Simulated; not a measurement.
# CeC2, PBE: a self-consistent calculation at fixed positions

Program: an electronic-structure code (development build), plane waves with its own PAW datasets. The cell matches entry 1528322 of the Crystallography Open Database, at 1.040 times its volume per atom.

## Input

Lengths are in Å, energies in eV and positions fractional. Keys for the starting density, mixing and convergence are left out.

```yaml
crystal:
  lattice:
    - [0.0, 3.92628, 0.0]
    - [3.92628, 0.0, 0.0]
    - [1.96314, 1.96314, -3.281357]
  atoms:
    - { symbol: Ce, position: [0.0, 0.0, 0.0] }
    - { symbol: C, position: [0.4011, 0.4011, 0.1978] }
    - { symbol: C, position: [0.5989, 0.5989, 0.8022] }
kpoints:
  mp_grid: { grid: [5, 5, 6], shift: [0.5, 0.5, 0.0] }
magnetization:
  spin_polarized: false
scf:
  occupations: { method: fermi_dirac }
  lower_state_search: "off"
hamiltonian:
  pseudopotentials: { kind: paw }
  xc: pbe
basis:
  ecutwfc: 420
```

## Result

- Free energy: -7077.8718 eV per cell, -2359.2906 eV per atom (its zero depends on the PAW datasets)
- Energy extrapolated to zero smearing: -7077.7752 eV per cell
- Valence electrons: 20
- k-points at the start of the run: 48
- Spin: not polarised

Electrons near each atom are the smooth valence density's integral over a sphere (radii in Å: Ce 1.40, C 1.06). The spheres may overlap, only waves up to 11 Å⁻¹ are summed, and the values aren't ionic charges.

| Atom | Electrons |
|---|---|
| Ce 1 | 9.24 |
| C 2 | 4.17 |
| C 3 | 4.17 |

Long-wave Fourier components of the smooth valence density, as its integral over the cell times exp(-iG·r), in electrons:

| h k l | d, Å | Re | Im |
|---|---|---|---|
| 0 1 0 | 3.369 | 1.16 | 0.00 |
| 0 1 1 | 3.369 | 1.16 | 0.00 |
| 1 0 0 | 3.369 | 1.16 | 0.00 |
| 1 0 1 | 3.369 | 1.16 | 0.00 |
| 0 0 1 | 3.281 | 6.64 | 0.00 |
| 1 1 1 | 2.776 | 8.39 | 0.00 |
| 1 -1 0 | 2.776 | 8.38 | 0.00 |
| 1 1 0 | 2.119 | 2.82 | 0.00 |
| 1 1 2 | 2.119 | 2.82 | 0.00 |
| 1 -1 1 | 2.119 | 2.82 | 0.00 |
| 1 -1 -1 | 2.119 | 2.82 | 0.00 |
| 0 2 1 | 1.963 | 3.75 | 0.00 |
| 2 0 1 | 1.963 | 3.75 | 0.00 |
| 0 1 2 | 1.911 | 1.78 | 0.00 |

This state isn't known to be the ground state.
